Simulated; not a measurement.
# AgNMn3, PBE0: a self-consistent calculation at fixed positions

Program: an electronic-structure code (development build), plane waves with its own PAW datasets. The cell matches entry 1509463 of the Crystallography Open Database, at 0.970 times its volume per atom.

## Input

Lengths are in Å, energies in eV and positions fractional. Keys for the starting density, mixing and convergence are left out.

```yaml
crystal:
  lattice:
    - [3.978986, 0.0, 0.0]
    - [0.0, 3.978986, 0.0]
    - [0.0, 0.0, 3.978986]
  atoms:
    - { symbol: Ag, position: [0.0, 0.0, 0.0], spin: 0.0 }
    - { symbol: "N", position: [0.5, 0.5, 0.5], spin: 0.0 }
    - { symbol: Mn, position: [0.0, 0.5, 0.5], spin: 4.5 }
    - { symbol: Mn, position: [0.5, 0.0, 0.5], spin: 4.5 }
    - { symbol: Mn, position: [0.5, 0.5, 0.0], spin: 4.5 }
kpoints:
  mp_grid: { grid: [5, 5, 5], shift: [0, 0, 0] }
magnetization:
  spin_polarized: true
scf:
  occupations: { method: gaussian, width: 0.0766 }
hamiltonian:
  pseudopotentials: { kind: paw }
  xc: pbe0
basis:
  ecutwfc: 420
```

## Result

- Free energy: -19672.7136 eV per cell, -3934.5427 eV per atom (its zero depends on the PAW datasets)
- Energy extrapolated to zero smearing: -19672.7135 eV per cell
- Valence electrons: 69
- k-points at the start of the run: 10
- Spin: collinear
- Total spin moment of the cell: about 11.0 μB

Electrons near each atom are the smooth valence density's integral over a sphere (radii in Å: Ag 1.40, N 1.02, Mn 1.40). The spheres may overlap, only waves up to 11 Å⁻¹ are summed, and the values aren't ionic charges. The spin moments are the program's own, from other spheres that don't overlap.

| Atom | Electrons | Spin moment, μB |
|---|---|---|
| Ag 1 | 18.33 | -0.06 |
| N 2 | 5.18 | -0.13 |
| Mn 3 | 14.68 | 3.41 |
| Mn 4 | 14.68 | 3.41 |
| Mn 5 | 14.68 | 3.41 |

Long-wave Fourier components of the smooth valence density, as its integral over the cell times exp(-iG·r), in electrons:

| h k l | d, Å | Re | Im |
|---|---|---|---|
| 0 0 1 | 3.979 | -0.98 | 0.00 |
| 0 1 0 | 3.979 | -0.98 | 0.00 |
| 1 0 0 | 3.979 | -0.98 | 0.00 |
| 0 1 1 | 2.814 | 5.27 | 0.00 |
| 0 1 -1 | 2.814 | 5.27 | 0.00 |
| 1 0 1 | 2.814 | 5.27 | 0.00 |
| 1 0 -1 | 2.814 | 5.27 | 0.00 |
| 1 1 0 | 2.814 | 5.27 | 0.00 |
| 1 -1 0 | 2.814 | 5.27 | 0.00 |
| 1 1 1 | 2.297 | 32.9 | 0.00 |
| 1 1 -1 | 2.297 | 32.9 | 0.00 |
| 1 -1 1 | 2.297 | 32.9 | 0.00 |
| 1 -1 -1 | 2.297 | 32.9 | 0.00 |
| 0 0 2 | 1.990 | 32.8 | 0.00 |

This state isn't known to be the ground state.
